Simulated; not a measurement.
# Ni2Sb2Mn2, r2SCAN: a self-consistent calculation at fixed positions

Program: an electronic-structure code (development build), plane waves with its own PAW datasets. The cell is strained, with displaced atoms. It was generated, and needn't be a real material.

## Input

Lengths are in Å, energies in eV and positions fractional. Keys for the starting density, mixing and convergence are left out.

```yaml
crystal:
  lattice:
    - [-6.019686, 2.997472, 2.972706]
    - [3.017235, -0.006173, 2.993664]
    - [3.004327, 2.979704, 0.006736]
  atoms:
    - { symbol: Ni, position: [0.142018, 0.436228, 0.270524] }
    - { symbol: Ni, position: [0.653519, 0.924368, 0.808508] }
    - { symbol: Sb, position: [0.965492, 0.8628, 0.001266] }
    - { symbol: Sb, position: [0.481696, 0.603002, 0.429059] }
    - { symbol: Mn, position: [0.336467, 0.831722, 0.752037] }
    - { symbol: Mn, position: [0.752364, 0.178448, 0.301023] }
kpoints:
  mp_grid: { grid: [3, 5, 5], shift: [0.0, 0.5, 0.5] }
magnetization:
  spin_polarized: false
scf:
  occupations: { method: fermi_dirac }
  lower_state_search: "off"
hamiltonian:
  pseudopotentials: { kind: paw }
  xc: r2scan
basis:
  ecutwfc: 500
```

## Result

- Free energy: -32490.6164 eV per cell, -5415.1027 eV per atom (its zero depends on the PAW datasets)
- Energy extrapolated to zero smearing: -32490.4239 eV per cell
- Valence electrons: 96
- k-points at the start of the run: 38
- Spin: not polarised

Electrons near each atom are the smooth valence density's integral over a sphere (radii in Å: Ni 1.38, Sb 1.40, Mn 1.40). The spheres may overlap, only waves up to 11 Å⁻¹ are summed, and the values aren't ionic charges.

| Atom | Electrons |
|---|---|
| Ni 1 | 18.00 |
| Ni 2 | 18.46 |
| Sb 3 | 13.44 |
| Sb 4 | 13.40 |
| Mn 5 | 14.56 |
| Mn 6 | 14.63 |

Long-wave Fourier components of the smooth valence density, as its integral over the cell times exp(-iG·r), in electrons:

| h k l | d, Å | Re | Im |
|---|---|---|---|
| 1 0 0 | 6.913 | -6.17 | 4.05 |
| 1 -1 -1 | 3.626 | -3.54 | -7.94 |
| 0 1 0 | 3.611 | 8.67 | 14.6 |
| 0 0 1 | 3.598 | 0.93 | -4.75 |
| 1 -1 0 | 3.467 | -12.2 | 34.7 |
| 0 1 1 | 3.458 | -10.2 | 38.1 |
| 2 0 0 | 3.457 | -6.06 | -10.9 |
| 1 0 -1 | 3.448 | 16.7 | 23.7 |
| 2 -1 -1 | 3.010 | 11.0 | 5.41 |
| 1 1 0 | 2.987 | 2.17 | 11.5 |
| 1 0 1 | 2.986 | 9.82 | -12.9 |
| 2 -1 0 | 2.758 | 0.80 | -8.33 |
| 2 0 -1 | 2.743 | 10.9 | -0.75 |
| 1 1 1 | 2.742 | 3.28 | 4.87 |

This state isn't known to be the ground state.
